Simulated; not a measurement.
# Cu2Se2Sb2O2, PBE with spin-orbit coupling: a self-consistent calculation at fixed positions

Program: an electronic-structure code (development build), plane waves with its own PAW datasets. The cell is a known structure type with other elements put in, then strained and with its atoms displaced. It was generated, and needn't be a real material.

## Input

Lengths are in Å, energies in eV and positions fractional. Keys for the starting density, mixing and convergence are left out.

```yaml
crystal:
  lattice:
    - [4.063151, -0.115602, 0.007362]
    - [-0.115602, 4.241083, -0.093791]
    - [0.016652, -0.212151, 9.498436]
  atoms:
    - { symbol: Cu, position: [0.816742, 0.163834, 0.487467], spin: 1, spin_axis: [0.00175, -0.02233, 0.99975] }
    - { symbol: Cu, position: [0.23125, 0.756525, 0.47235], spin: 1, spin_axis: [0.00175, -0.02233, 0.99975] }
    - { symbol: Se, position: [0.215836, 0.283673, 0.338744] }
    - { symbol: Se, position: [0.742232, 0.779786, 0.670254] }
    - { symbol: Sb, position: [0.287903, 0.733496, 0.002687] }
    - { symbol: Sb, position: [0.789392, 0.247438, 0.982792] }
    - { symbol: O, position: [0.33144, 0.236951, 0.909905] }
    - { symbol: O, position: [0.787182, 0.705313, 0.040842] }
kpoints:
  mp_grid: { grid: [5, 4, 2], shift: [0.0, 0.0, 0.0] }
magnetization:
  noncollinear: true
  spin_orbit: true
scf:
  occupations: { method: fermi_dirac }
hamiltonian:
  pseudopotentials: { kind: paw_fr }
  xc: pbe
basis:
  ecutwfc: 420
```

## Result

- Free energy: -38292.0141 eV per cell, -4786.5018 eV per atom (its zero depends on the PAW datasets)
- Energy extrapolated to zero smearing: -38291.9531 eV per cell
- Valence electrons: 112
- k-points at the start of the run: 40
- Spin: spinor wavefunctions, with every site's spin moment under 0.01 μB

Electrons near each atom are the smooth valence density's integral over a sphere (radii in Å: Cu 1.40, Se 1.40, Sb 1.40, O 0.95). The spheres may overlap, only waves up to 11 Å⁻¹ are summed, and the values aren't ionic charges.

| Atom | Electrons |
|---|---|
| Cu 1 | 18.52 |
| Cu 2 | 18.37 |
| Se 3 | 15.08 |
| Se 4 | 14.82 |
| Sb 5 | 13.28 |
| Sb 6 | 13.42 |
| O 7 | 5.68 |
| O 8 | 5.82 |

Long-wave Fourier components of the smooth valence density, as its integral over the cell times exp(-iG·r), in electrons:

| h k l | d, Å | Re | Im |
|---|---|---|---|
| 0 0 1 | 9.491 | -13.6 | -1.25 |
| 0 0 2 | 4.746 | 49.0 | 13.4 |
| 0 1 0 | 4.233 | 6.92 | 2.16 |
| 1 0 0 | 4.059 | 9.44 | -0.58 |
| 0 1 -1 | 3.931 | 3.79 | -5.20 |
| 0 1 1 | 3.804 | -24.4 | 3.02 |
| 1 0 1 | 3.734 | -30.3 | -2.42 |
| 1 0 -1 | 3.729 | 9.94 | 7.32 |
| 0 1 -2 | 3.231 | -18.6 | 3.85 |
| 0 0 3 | 3.164 | 15.6 | -9.11 |
| 0 1 2 | 3.092 | 30.5 | 0.94 |
| 1 0 2 | 3.087 | 32.3 | 2.41 |
| 1 0 -2 | 3.082 | -18.5 | -1.84 |
| 1 -1 0 | 3.014 | -11.4 | 17.4 |

This state isn't known to be the ground state.
